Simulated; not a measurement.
# Zr2Br2, r2SCAN: a self-consistent calculation at fixed positions

Program: an electronic-structure code (development build), plane waves with its own PAW datasets. The cell is strained, with displaced atoms. It was generated, and needn't be a real material.

## Input

Lengths are in Å, energies in eV and positions fractional. Keys for the starting density, mixing and convergence are left out.

```yaml
crystal:
  lattice:
    - [3.704773, 0.037106, 0.068092]
    - [-1.820252, 3.020154, -0.064743]
    - [-1.659797, 0.89967, 9.483423]
  atoms:
    - { symbol: Zr, position: [0.235355, 0.783218, 0.673077] }
    - { symbol: Zr, position: [0.722827, 0.181235, 0.359423] }
    - { symbol: Br, position: [0.357401, 0.556865, 0.157077] }
    - { symbol: Br, position: [0.683303, 0.4111, 0.837887] }
kpoints:
  mp_grid: { grid: [6, 6, 2], shift: [0.0, 0.0, 0.5] }
magnetization:
  spin_polarized: false
scf:
  occupations: { method: fermi_dirac }
  lower_state_search: "off"
hamiltonian:
  pseudopotentials: { kind: paw }
  xc: r2scan
basis:
  ecutwfc: 500
```

## Result

- Free energy: -13978.9907 eV per cell, -3494.7477 eV per atom (its zero depends on the PAW datasets)
- Energy extrapolated to zero smearing: -13978.9586 eV per cell
- Valence electrons: 38
- k-points at the start of the run: 36
- Spin: not polarised

Electrons near each atom are the smooth valence density's integral over a sphere (radii in Å: Zr 1.40, Br 1.40). The spheres may overlap, only waves up to 11 Å⁻¹ are summed, and the values aren't ionic charges.

| Atom | Electrons |
|---|---|
| Zr 1 | 9.94 |
| Zr 2 | 9.72 |
| Br 3 | 6.17 |
| Br 4 | 6.34 |

Long-wave Fourier components of the smooth valence density, as its integral over the cell times exp(-iG·r), in electrons:

| h k l | d, Å | Re | Im |
|---|---|---|---|
| 0 0 1 | 9.521 | -5.30 | 1.35 |
| 0 0 2 | 4.761 | -10.5 | 1.12 |
| 1 0 0 | 3.179 | -3.64 | 0.34 |
| 0 0 3 | 3.174 | 5.41 | -4.04 |
| 1 0 -1 | 3.100 | -6.92 | -2.65 |
| 1 -1 -1 | 3.099 | -1.02 | 1.67 |
| 1 -1 0 | 3.087 | -11.0 | -0.38 |
| 0 1 0 | 3.027 | -1.44 | -0.06 |
| 0 1 1 | 2.959 | -11.6 | -0.18 |
| 1 0 1 | 2.938 | 4.12 | 0.94 |
| 1 -1 -2 | 2.825 | 1.98 | 2.74 |
| 0 1 -1 | 2.816 | 2.13 | 1.02 |
| 1 -1 1 | 2.797 | 12.3 | -1.65 |
| 1 0 -2 | 2.761 | 13.9 | 2.46 |

This state isn't known to be the ground state.
